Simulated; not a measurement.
# Zr2Mo4, a composed functional: a self-consistent calculation at fixed positions

Program: an electronic-structure code (development build), plane waves with its own PAW datasets. The cell matches entry 1523586 of the Crystallography Open Database, at 0.996 times its volume per atom.

## Input

Lengths are in Å, energies in eV and positions fractional. Keys for the starting density, mixing and convergence are left out.

```yaml
crystal:
  lattice:
    - [0.0, 3.78547161, 3.78547161]
    - [3.78547161, 0.0, 3.78547161]
    - [3.78547161, 3.78547161, 0.0]
  atoms:
    - { symbol: Zr, position: [0.0, 0.0, 0.0] }
    - { symbol: Zr, position: [0.25, 0.25, 0.25] }
    - { symbol: Mo, position: [0.625, 0.625, 0.625] }
    - { symbol: Mo, position: [0.125, 0.625, 0.625] }
    - { symbol: Mo, position: [0.625, 0.625, 0.125] }
    - { symbol: Mo, position: [0.625, 0.125, 0.625] }
kpoints:
  mp_grid: { grid: [4, 4, 4], shift: [0.0, 0.0, 0.0] }
magnetization:
  spin_polarized: false
scf:
  occupations: { method: fermi_dirac }
  lower_state_search: "off"
hamiltonian:
  pseudopotentials: { kind: paw }
  xc: { exchange: r2scan, correlation: pbesol }
basis:
  ecutwfc: 500
```

## Result

- Free energy: -28303.6253 eV per cell, -4717.2709 eV per atom (its zero depends on the PAW datasets)
- Energy extrapolated to zero smearing: -28303.5948 eV per cell
- Valence electrons: 80
- k-points at the start of the run: 8
- Spin: not polarised

Electrons near each atom are the smooth valence density's integral over a sphere (radii in Å: Zr 1.40, Mo 1.40). The spheres may overlap, only waves up to 11 Å⁻¹ are summed, and the values aren't ionic charges.

| Atom | Electrons |
|---|---|
| Zr 1 | 9.96 |
| Zr 2 | 9.96 |
| Mo 3 | 12.87 |
| Mo 4 | 12.87 |
| Mo 5 | 12.87 |
| Mo 6 | 12.87 |

Long-wave Fourier components of the smooth valence density, as its integral over the cell times exp(-iG·r), in electrons:

| h k l | d, Å | Re | Im |
|---|---|---|---|
| 0 1 0 | 4.371 | -6.38 | 6.38 |
| 1 0 0 | 4.371 | -6.38 | 6.38 |
| 1 1 1 | 4.371 | -6.38 | -6.38 |
| 0 0 1 | 4.371 | -6.38 | 6.38 |
| 1 -1 0 | 2.677 | 10.1 | 0.00 |
| 0 1 -1 | 2.677 | 10.1 | 0.00 |
| 1 0 -1 | 2.677 | 10.1 | 0.00 |
| 1 2 1 | 2.677 | 10.1 | 0.00 |
| 2 1 1 | 2.677 | 10.1 | 0.00 |
| 1 1 2 | 2.677 | 10.1 | 0.00 |
| 0 2 1 | 2.283 | 11.6 | 11.6 |
| 1 1 -1 | 2.283 | 11.6 | -11.6 |
| 1 2 0 | 2.283 | 11.6 | 11.6 |
| 1 -1 1 | 2.283 | 11.6 | -11.6 |

This state isn't known to be the ground state.
